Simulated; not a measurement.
# Ni2Se2Tl, PBE: a self-consistent calculation at fixed positions

Program: an electronic-structure code (development build), plane waves with its own PAW datasets. The cell is disordered. It was generated, and needn't be a real material.

## Input

Lengths are in Å, energies in eV and positions fractional. Keys for the starting density, mixing and convergence are left out.

```yaml
crystal:
  lattice:
    - [4.220239, -0.51042, -1.218589]
    - [-0.094104, 4.731677, 0.277664]
    - [0.868273, 0.886237, 5.387563]
  atoms:
    - { symbol: Ni, position: [0.097994, 0.317811, 0.271329] }
    - { symbol: Ni, position: [0.288869, 0.892196, 0.094788] }
    - { symbol: Se, position: [0.279671, 0.429376, 0.787212] }
    - { symbol: Se, position: [0.725796, 0.084649, 0.774438] }
    - { symbol: Tl, position: [0.763417, 0.671736, 0.472313] }
kpoints:
  mp_grid: { grid: [4, 4, 4], shift: [0.5, 0.5, 0.5] }
magnetization:
  spin_polarized: false
scf:
  occupations: { method: fermi_dirac }
  lower_state_search: "off"
hamiltonian:
  pseudopotentials: { kind: paw }
  xc: pbe
basis:
  ecutwfc: 420
```

## Result

- Free energy: -34058.5261 eV per cell, -6811.7052 eV per atom (its zero depends on the PAW datasets)
- Energy extrapolated to zero smearing: -34058.4189 eV per cell
- Valence electrons: 81
- k-points at the start of the run: 32
- Spin: not polarised

Electrons near each atom are the smooth valence density's integral over a sphere (radii in Å: Ni 1.38, Se 1.40, Tl 1.40). The spheres may overlap, only waves up to 11 Å⁻¹ are summed, and the values aren't ionic charges.

| Atom | Electrons |
|---|---|
| Ni 1 | 17.06 |
| Ni 2 | 17.12 |
| Se 3 | 14.83 |
| Se 4 | 14.82 |
| Tl 5 | 11.24 |

Long-wave Fourier components of the smooth valence density, as the integral over the cell of the density times exp(-iG·r), in electrons:

| h k l | d, Å | Re | Im |
|---|---|---|---|
| 0 0 1 | 5.369 | 6.47 | 0.12 |
| 0 1 0 | 4.595 | 0.68 | -8.39 |
| 1 0 0 | 4.346 | 5.31 | -14.7 |
| 0 1 1 | 3.891 | 18.1 | -0.08 |
| 1 0 -1 | 3.573 | 9.24 | -5.58 |
| 1 -1 0 | 3.375 | -2.73 | 19.5 |
| 1 0 1 | 3.212 | -20.3 | -31.5 |
| 1 -1 -1 | 3.208 | -5.85 | -3.41 |
| 0 1 -1 | 3.193 | 8.55 | 0.65 |
| 1 1 0 | 2.977 | -11.1 | -1.33 |
| 0 0 2 | 2.684 | -20.4 | 1.05 |
| 1 1 1 | 2.665 | -20.5 | 7.35 |
| 1 -1 1 | 2.601 | -20.7 | 0.06 |
| 0 1 2 | 2.547 | 17.8 | 14.2 |

This state isn't known to be the ground state. Spin polarisation was switched off, and a magnetic state may lie much lower.
